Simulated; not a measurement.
# SrF3, r2SCAN: a self-consistent calculation at fixed positions

Program: an electronic-structure code (development build), plane waves with its own PAW datasets. The system is an isolated atom, molecule or cluster in a periodic box.

## Input

Lengths are in Å, energies in eV and positions fractional. Keys for the starting density, mixing and convergence are left out.

```yaml
crystal:
  lattice:
    - [13.767832, 0.0, 0.0]
    - [0.0, 13.767832, 0.0]
    - [0.0, 0.0, 13.767832]
  atoms:
    - { symbol: Sr, position: [0.5, 0.5, 0.5], spin: 0.25 }
    - { symbol: F, position: [0.676977416, 0.5, 0.5], spin: 0.25 }
    - { symbol: F, position: [0.411511292, 0.653266938, 0.5], spin: 0.25 }
    - { symbol: F, position: [0.411511292, 0.346733062, 0.5], spin: 0.25 }
kpoints:
  mp_grid: { grid: [1, 1, 1], shift: [0.0, 0.0, 0.0] }
magnetization:
  spin_polarized: true
scf:
  occupations: { method: fermi_dirac }
hamiltonian:
  pseudopotentials: { kind: paw }
  xc: r2scan
basis:
  ecutwfc: 500
```

## Result

- Free energy: -5984.1105 eV per cell, -1496.0276 eV per atom (its zero depends on the PAW datasets)
- Energy extrapolated to zero smearing: -5984.0018 eV per cell
- Valence electrons: 31
- k-points at the start of the run: 1
- Spin: collinear
- Total spin moment of the cell: about 1.0 μB

Electrons near each atom are the smooth valence density's integral over a sphere (radii in Å: Sr 1.40, F 0.96). The spheres may overlap, only waves up to 11 Å⁻¹ are summed, and the values aren't ionic charges. The spin moments are the program's own, from other spheres that don't overlap.

| Atom | Electrons | Spin moment, μB |
|---|---|---|
| Sr 1 | 7.94 | 0.00 |
| F 2 | 6.57 | 0.31 |
| F 3 | 6.56 | 0.34 |
| F 4 | 6.56 | 0.34 |

Long-wave Fourier components of the smooth valence density, as its integral over the cell times exp(-iG·r), in electrons:

| h k l | d, Å | Re | Im |
|---|---|---|---|
| 0 0 1 | 13.768 | -30.4 | 0.00 |
| 0 1 0 | 13.768 | -24.1 | 0.00 |
| 1 0 0 | 13.768 | -24.1 | -1.15 |
| 0 1 1 | 9.735 | 23.6 | 0.00 |
| 0 1 -1 | 9.735 | 23.6 | 0.00 |
| 1 0 1 | 9.735 | 23.6 | 1.13 |
| 1 0 -1 | 9.735 | 23.6 | 1.13 |
| 1 1 0 | 9.735 | 18.3 | -2.14 |
| 1 -1 0 | 9.735 | 18.3 | -2.14 |
| 1 1 1 | 7.949 | -17.9 | 2.11 |
| 1 1 -1 | 7.949 | -17.9 | 2.11 |
| 1 -1 1 | 7.949 | -17.9 | 2.11 |
| 1 -1 -1 | 7.949 | -17.9 | 2.11 |
| 0 0 2 | 6.884 | 28.7 | 0.00 |

This state isn't known to be the ground state.
